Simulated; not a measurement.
# Se8Sr4Ge2, PBE: a self-consistent calculation at fixed positions

Program: an electronic-structure code (development build), plane waves with its own PAW datasets. The cell is strained, with displaced atoms. It was generated, and needn't be a real material.

## Input

Lengths are in Å, energies in eV and positions fractional. Keys for the starting density, mixing and convergence are left out.

```yaml
crystal:
  lattice:
    - [-10.254657, 0.018936, 0.061509]
    - [-0.012456, -5.016891, 3.518965]
    - [-0.031869, 5.144665, 3.700737]
  atoms:
    - { symbol: Se, position: [0.411076, 0.147412, 0.555133] }
    - { symbol: Se, position: [0.566154, 0.548909, 0.105918] }
    - { symbol: Se, position: [0.064832, 0.151471, 0.570471] }
    - { symbol: Se, position: [0.960004, 0.567346, 0.125887] }
    - { symbol: Sr, position: [0.748244, 0.377187, 0.755233] }
    - { symbol: Sr, position: [0.252976, 0.73037, 0.343785] }
    - { symbol: Se, position: [0.761409, 0.826792, 0.705711] }
    - { symbol: Se, position: [0.243471, 0.716733, 0.863486] }
    - { symbol: Ge, position: [0.747228, 0.768764, 0.306341] }
    - { symbol: Ge, position: [0.270279, 0.357068, 0.797881] }
    - { symbol: Se, position: [0.733116, 0.129581, 0.308693] }
    - { symbol: Se, position: [0.251106, 0.258355, 0.123513] }
    - { symbol: Sr, position: [0.99706, 0.997954, 0.019527] }
    - { symbol: Sr, position: [0.497881, 0.015841, 0.977889] }
kpoints:
  mp_grid: { grid: [2, 3, 3], shift: [0.0, 0.5, 0.5] }
magnetization:
  spin_polarized: false
scf:
  occupations: { method: fermi_dirac }
  lower_state_search: "off"
hamiltonian:
  pseudopotentials: { kind: paw }
  xc: pbe
basis:
  ecutwfc: 420
```

## Result

- Free energy: -66534.8584 eV per cell, -4752.4899 eV per atom (its zero depends on the PAW datasets)
- Energy extrapolated to zero smearing: -66534.8575 eV per cell
- Valence electrons: 196
- k-points at the start of the run: 10
- Spin: not polarised

Electrons near each atom are the smooth valence density's integral over a sphere (radii in Å: Se 1.40, Sr 1.40, Ge 1.40). The spheres may overlap, only waves up to 11 Å⁻¹ are summed, and the values aren't ionic charges.

| Atom | Electrons |
|---|---|
| Se 1 | 15.24 |
| Se 2 | 15.10 |
| Se 3 | 14.98 |
| Se 4 | 15.01 |
| Sr 5 | 8.14 |
| Sr 6 | 8.08 |
| Se 7 | 15.12 |
| Se 8 | 15.34 |
| Ge 9 | 13.11 |
| Ge 10 | 13.52 |
| Se 11 | 15.25 |
| Se 12 | 15.22 |
| Sr 13 | 8.06 |
| Sr 14 | 8.05 |

Long-wave Fourier components of the smooth valence density, as the integral over the cell of the density times exp(-iG·r), in electrons:

| h k l | d, Å | Re | Im |
|---|---|---|---|
| 1 0 0 | 10.254 | -0.18 | -4.18 |
| 0 0 1 | 5.984 | 16.1 | -5.14 |
| 0 1 0 | 5.786 | 5.66 | -6.83 |
| 1 0 1 | 5.195 | 19.6 | -12.9 |
| 1 0 -1 | 5.141 | -21.2 | -11.8 |
| 2 0 0 | 5.127 | -41.2 | 0.04 |
| 0 1 -1 | 5.078 | -35.3 | 9.23 |
| 1 1 0 | 5.056 | -24.4 | 12.9 |
| 1 -1 0 | 5.023 | 25.4 | 2.87 |
| 1 -1 1 | 4.557 | -4.80 | 0.60 |
| 1 1 -1 | 4.545 | 5.30 | 0.68 |
| 2 0 1 | 3.917 | 0.38 | -13.8 |
| 2 0 -1 | 3.870 | 14.8 | 5.19 |
| 2 1 0 | 3.852 | 3.10 | -8.26 |

This state isn't known to be the ground state.
